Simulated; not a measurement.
# CdF2, PBE: a self-consistent calculation at fixed positions

Program: an electronic-structure code (development build), plane waves with its own PAW datasets. The cell matches entry 9009006 of the Crystallography Open Database, at 1.004 times its volume per atom.

## Input

Lengths are in Å, energies in eV and positions fractional. Keys for the starting density, mixing and convergence are left out.

```yaml
crystal:
  lattice:
    - [0.0, 2.697103, 2.697103]
    - [2.697103, 0.0, 2.697103]
    - [2.697103, 2.697103, 0.0]
  atoms:
    - { symbol: Cd, position: [0.0, 0.0, 0.0] }
    - { symbol: F, position: [0.25, 0.25, 0.25] }
    - { symbol: F, position: [0.75, 0.75, 0.75] }
kpoints:
  mp_grid: { grid: [6, 6, 6], shift: [0.0, 0.0, 0.0] }
magnetization:
  spin_polarized: false
scf:
  occupations: { method: gaussian, width: 0.0233 }
  lower_state_search: "off"
hamiltonian:
  pseudopotentials: { kind: paw }
  xc: pbe
basis:
  ecutwfc: 420
```

## Result

- Free energy: -9872.1400 eV per cell, -3290.7133 eV per atom (its zero depends on the PAW datasets)
- Energy extrapolated to zero smearing: -9872.1400 eV per cell
- Valence electrons: 34
- k-points at the start of the run: 16
- Spin: not polarised

Electrons near each atom are the smooth valence density's integral over a sphere (radii in Å: Cd 1.40, F 0.96). The spheres may overlap, only waves up to 11 Å⁻¹ are summed, and the values aren't ionic charges.

| Atom | Electrons |
|---|---|
| Cd 1 | 18.54 |
| F 2 | 6.70 |
| F 3 | 6.70 |

Long-wave Fourier components of the smooth valence density, as its integral over the cell times exp(-iG·r), in electrons:

| h k l | d, Å | Re | Im |
|---|---|---|---|
| 0 1 0 | 3.114 | 13.8 | 0.00 |
| 1 0 0 | 3.114 | 13.8 | 0.00 |
| 1 1 1 | 3.114 | 13.8 | 0.00 |
| 0 0 1 | 3.114 | 13.8 | 0.00 |
| 0 1 1 | 2.697 | 2.15 | 0.00 |
| 1 0 1 | 2.697 | 2.15 | 0.00 |
| 1 1 0 | 2.697 | 2.15 | 0.00 |
| 1 -1 0 | 1.907 | 16.4 | 0.00 |
| 1 2 1 | 1.907 | 16.4 | 0.00 |
| 2 1 1 | 1.907 | 16.4 | 0.00 |
| 0 1 -1 | 1.907 | 16.4 | 0.00 |
| 1 0 -1 | 1.907 | 16.4 | 0.00 |
| 1 1 2 | 1.907 | 16.4 | 0.00 |
| 0 2 1 | 1.626 | 6.92 | 0.00 |

This state isn't known to be the ground state.
